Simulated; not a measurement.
# NaO2Ti, HSE06: a self-consistent calculation at fixed positions

Program: an electronic-structure code (development build), plane waves with its own PAW datasets. The cell is a known structure type with other elements put in, at an estimated volume. It was generated, and needn't be a real material.

## Input

Lengths are in Å, energies in eV and positions fractional. Keys for the starting density, mixing and convergence are left out.

```yaml
crystal:
  lattice:
    - [3.162138, 0.0, 0.0]
    - [-1.581069, 2.738495, 0.0]
    - [0.0, -1.82566, 5.284521]
  atoms:
    - { symbol: Na, position: [0.0, 0.0, 0.0] }
    - { symbol: O, position: [0.234, 0.468, 0.702] }
    - { symbol: O, position: [0.766, 0.532, 0.298] }
    - { symbol: Ti, position: [0.5, 0.0, 0.5], spin: 1.0 }
kpoints:
  mp_grid: { grid: [7, 7, 4], shift: [0, 0, 0] }
magnetization:
  spin_polarized: true
scf:
  occupations: { method: fermi_dirac }
hamiltonian:
  pseudopotentials: { kind: paw }
  xc: hse06
basis:
  ecutwfc: 420
```

## Result

- Free energy: -5125.2517 eV per cell, -1281.3129 eV per atom (its zero depends on the PAW datasets)
- Energy extrapolated to zero smearing: -5125.2517 eV per cell
- Valence electrons: 33
- k-points at the start of the run: 60
- Spin: collinear
- Total spin moment of the cell: about 1.0 μB

Electrons near each atom are the smooth valence density's integral over a sphere (radii in Å: Na 1.40, O 0.95, Ti 1.40). The spheres may overlap, only waves up to 11 Å⁻¹ are summed, and the values aren't ionic charges. The spin moments are the program's own, from other spheres that don't overlap.

| Atom | Electrons | Spin moment, μB |
|---|---|---|
| Na 1 | 8.46 | 0.00 |
| O 2 | 5.75 | 0.01 |
| O 3 | 5.75 | 0.01 |
| Ti 4 | 11.16 | 0.73 |

Long-wave Fourier components of the smooth valence density, as its integral over the cell times exp(-iG·r), in electrons:

| h k l | d, Å | Re | Im |
|---|---|---|---|
| 0 0 1 | 5.285 | -5.17 | 0.00 |
| 0 1 -1 | 2.699 | 0.56 | 0.00 |
| 1 0 0 | 2.699 | 0.56 | 0.00 |
| 1 -1 0 | 2.699 | 0.56 | 0.00 |
| 0 0 2 | 2.642 | 5.85 | 0.00 |
| 1 0 -1 | 2.588 | 4.65 | 0.00 |
| 1 -1 1 | 2.588 | 4.65 | 0.00 |
| 0 1 0 | 2.588 | 4.65 | 0.00 |
| 0 1 -2 | 2.253 | 17.9 | 0.00 |
| 1 0 1 | 2.253 | 17.9 | 0.00 |
| 1 -1 -1 | 2.253 | 17.9 | 0.00 |
| 0 1 1 | 2.072 | 3.56 | 0.00 |
| 1 0 -2 | 2.072 | 3.56 | 0.00 |
| 1 -1 2 | 2.072 | 3.56 | 0.00 |

This state isn't known to be the ground state. A hybrid can settle in a wrong state on a partly filled d or f shell, so these values are doubtful.
